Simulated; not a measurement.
# Mn5Ba, a composed functional: a self-consistent calculation at fixed positions

Program: an electronic-structure code (development build), plane waves with its own PAW datasets. The cell is a known structure type with other elements put in, at an estimated volume. It was generated, and needn't be a real material.

## Input

Lengths are in Å, energies in eV and positions fractional. Keys for the starting density, mixing and convergence are left out.

```yaml
crystal:
  lattice:
    - [5.16229046, 0.0, 0.0]
    - [-2.58114523, 4.47067881, 0.0]
    - [0.0, 0.0, 4.19210445]
  atoms:
    - { symbol: Mn, position: [0.5, 0.0, 0.5] }
    - { symbol: Mn, position: [0.5, 0.5, 0.5] }
    - { symbol: Mn, position: [0.0, 0.5, 0.5] }
    - { symbol: Ba, position: [0.0, 0.0, 0.0] }
    - { symbol: Mn, position: [0.3333, 0.6667, 0.0] }
    - { symbol: Mn, position: [0.6666, 0.3333, 0.0] }
kpoints:
  mp_grid: { grid: [4, 4, 4], shift: [0.0, 0.0, 0.5] }
magnetization:
  spin_polarized: false
scf:
  occupations: { method: fermi_dirac }
  lower_state_search: "off"
hamiltonian:
  pseudopotentials: { kind: paw }
  xc: { exchange: { pbe: 0.76, rpbe: 0.24 }, correlation: pbe }
basis:
  ecutwfc: 420
```

## Result

- Free energy: -25446.7253 eV per cell, -4241.1209 eV per atom (its zero depends on the PAW datasets)
- Energy extrapolated to zero smearing: -25446.5120 eV per cell
- Valence electrons: 85
- k-points at the start of the run: 14
- Spin: not polarised

Electrons near each atom are the smooth valence density's integral over a sphere (radii in Å: Mn 1.40, Ba 1.40). The spheres may overlap, only waves up to 11 Å⁻¹ are summed, and the values aren't ionic charges.

| Atom | Electrons |
|---|---|
| Mn 1 | 14.64 |
| Mn 2 | 14.64 |
| Mn 3 | 14.64 |
| Ba 4 | 7.60 |
| Mn 5 | 14.60 |
| Mn 6 | 14.60 |

Long-wave Fourier components of the smooth valence density, as its integral over the cell times exp(-iG·r), in electrons:

| h k l | d, Å | Re | Im |
|---|---|---|---|
| 0 1 0 | 4.471 | -19.1 | 0.00 |
| 1 0 0 | 4.471 | -19.1 | 0.00 |
| 1 -1 0 | 4.471 | -19.1 | 0.00 |
| 0 0 1 | 4.192 | -6.67 | 0.00 |
| 0 1 1 | 3.058 | 3.56 | 0.00 |
| 0 1 -1 | 3.058 | 3.56 | 0.00 |
| 1 0 1 | 3.058 | 3.56 | 0.00 |
| 1 0 -1 | 3.058 | 3.56 | 0.00 |
| 1 -1 1 | 3.058 | 3.56 | 0.00 |
| 1 -1 -1 | 3.058 | 3.56 | 0.00 |
| 1 1 0 | 2.581 | 11.8 | 0.01 |
| 1 -2 0 | 2.581 | 11.8 | 0.01 |
| 2 -1 0 | 2.581 | 11.8 | 0.01 |
| 0 2 0 | 2.235 | 18.2 | 0.00 |

This state isn't known to be the ground state.
